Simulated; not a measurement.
# Ge2Cd2P4Zn, r2SCAN: a self-consistent calculation at fixed positions

Program: an electronic-structure code (development build), plane waves with its own PAW datasets. The cell is a crystal's, with a point defect. It was generated, and needn't be a real material.

## Input

Lengths are in Å, energies in eV and positions fractional. Keys for the starting density, mixing and convergence are left out.

```yaml
crystal:
  lattice:
    - [-0.026259, 5.845534, -0.007001]
    - [5.885492, -0.026259, -0.094781]
    - [3.018526, 2.916205, -5.657055]
  atoms:
    - { symbol: Ge, position: [0.500699, 0.499723, 0.999481] }
    - { symbol: Ge, position: [0.248331, 0.75115, 0.499816] }
    - { symbol: Cd, position: [0.013958, 0.986412, 0.995293] }
    - { symbol: Cd, position: [0.741808, 0.246245, 0.508213] }
    - { symbol: P, position: [0.364187, 0.415445, 0.745675] }
    - { symbol: P, position: [0.593067, 0.122268, 0.250043] }
    - { symbol: P, position: [0.867213, 0.838423, 0.759766] }
    - { symbol: P, position: [0.163386, 0.620523, 0.253047] }
    - { symbol: Zn, position: [0.052502, 0.42038, 0.027998] }
kpoints:
  mp_grid: { grid: [4, 4, 3], shift: [0.0, 0.0, 0.0] }
magnetization:
  spin_polarized: false
scf:
  occupations: { method: fermi_dirac }
  lower_state_search: "off"
hamiltonian:
  pseudopotentials: { kind: paw }
  xc: r2scan
total_charge: -1
basis:
  ecutwfc: 500
```

## Result

- Free energy: -31493.6094 eV per cell, -3499.2899 eV per atom (its zero depends on the PAW datasets)
- Energy extrapolated to zero smearing: -31493.5552 eV per cell
- Valence electrons: 101
- k-points at the start of the run: 26
- Spin: not polarised

Electrons near each atom are the smooth valence density's integral over a sphere (radii in Å: Ge 1.40, Cd 1.40, P 1.39, Zn 1.40). The spheres may overlap, only waves up to 11 Å⁻¹ are summed, and the values aren't ionic charges.

| Atom | Electrons |
|---|---|
| Ge 1 | 13.22 |
| Ge 2 | 13.19 |
| Cd 3 | 18.87 |
| Cd 4 | 18.81 |
| P 5 | 4.95 |
| P 6 | 4.65 |
| P 7 | 4.63 |
| P 8 | 4.67 |
| Zn 9 | 11.76 |

Long-wave Fourier components of the smooth valence density, as its integral over the cell times exp(-iG·r), in electrons:

| h k l | d, Å | Re | Im |
|---|---|---|---|
| 0 0 1 | 5.604 | 10.5 | -0.47 |
| 0 1 1 | 5.279 | -5.47 | 2.80 |
| 1 0 1 | 5.188 | 13.2 | -9.71 |
| 1 0 0 | 5.177 | 13.1 | -0.82 |
| 0 1 0 | 5.142 | -4.77 | -7.49 |
| 1 -1 0 | 4.165 | -6.87 | 4.44 |
| 1 1 1 | 4.128 | -9.75 | -0.15 |
| 1 -1 -1 | 3.377 | 42.2 | -5.15 |
| 1 1 2 | 3.363 | 40.4 | -6.68 |
| 1 -1 1 | 3.310 | 44.0 | 13.8 |
| 1 1 0 | 3.286 | 39.7 | 8.07 |
| 0 1 2 | 3.200 | -5.33 | -3.87 |
| 1 0 2 | 3.152 | 12.0 | -0.97 |
| 1 0 -1 | 3.144 | 14.4 | -7.29 |

This state isn't known to be the ground state.
